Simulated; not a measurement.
# MoTiAs4, a composed functional: a self-consistent calculation at fixed positions

Program: an electronic-structure code (development build), plane waves with its own PAW datasets. The cell is a crystal's, with a point defect. It was generated, and needn't be a real material.

## Input

Lengths are in Å, energies in eV and positions fractional. Keys for the starting density, mixing and convergence are left out.

```yaml
crystal:
  lattice:
    - [0.022145, 3.323706, -0.024565]
    - [4.484229, -1.63143, -0.013045]
    - [-0.695589, 1.706895, -6.752378]
  atoms:
    - { symbol: Mo, position: [0.87212, 0.391248, 0.665326] }
    - { symbol: Ti, position: [0.174289, 0.611005, 0.267012] }
    - { symbol: As, position: [0.100993, 0.243844, 0.945097] }
    - { symbol: As, position: [0.891825, 0.751453, 0.028368] }
    - { symbol: As, position: [0.569089, 0.781378, 0.598888] }
    - { symbol: As, position: [0.357139, 0.195237, 0.361929] }
kpoints:
  mp_grid: { grid: [6, 4, 3], shift: [0.0, 0.0, 0.5] }
magnetization:
  spin_polarized: false
scf:
  occupations: { method: fermi_dirac }
  lower_state_search: "off"
hamiltonian:
  pseudopotentials: { kind: paw }
  xc: { exchange: { slater: 0.52, pbe: 0.48 }, correlation: lyp }
basis:
  ecutwfc: 420
```

## Result

- Free energy: -26511.1303 eV per cell, -4418.5217 eV per atom (its zero depends on the PAW datasets)
- Energy extrapolated to zero smearing: -26511.0949 eV per cell
- Valence electrons: 86
- k-points at the start of the run: 38
- Spin: not polarised

Electrons near each atom are the smooth valence density's integral over a sphere (radii in Å: Mo 1.40, Ti 1.40, As 1.40). The spheres may overlap, only waves up to 11 Å⁻¹ are summed, and the values aren't ionic charges.

| Atom | Electrons |
|---|---|
| Mo 1 | 12.82 |
| Ti 2 | 11.28 |
| As 3 | 14.29 |
| As 4 | 14.38 |
| As 5 | 14.30 |
| As 6 | 14.24 |

Long-wave Fourier components of the smooth valence density, as its integral over the cell times exp(-iG·r), in electrons:

| h k l | d, Å | Re | Im |
|---|---|---|---|
| 0 0 1 | 6.743 | -1.02 | -0.35 |
| 0 1 0 | 4.473 | -8.22 | -0.05 |
| 0 1 -1 | 3.910 | -1.22 | 2.14 |
| 0 1 1 | 3.569 | 2.13 | -0.40 |
| 0 0 2 | 3.372 | 8.12 | -2.34 |
| 1 0 0 | 3.063 | 9.41 | -4.33 |
| 1 -1 1 | 3.054 | -1.19 | -4.14 |
| 1 0 1 | 3.035 | 7.08 | 2.28 |
| 1 -1 0 | 2.990 | 5.89 | 3.25 |
| 0 1 -2 | 2.830 | -14.2 | -1.43 |
| 1 -1 2 | 2.611 | 26.5 | 9.76 |
| 1 0 -1 | 2.594 | 36.1 | -1.49 |
| 0 1 2 | 2.573 | 28.8 | 8.60 |
| 1 0 2 | 2.544 | 26.3 | 7.84 |

This state isn't known to be the ground state.
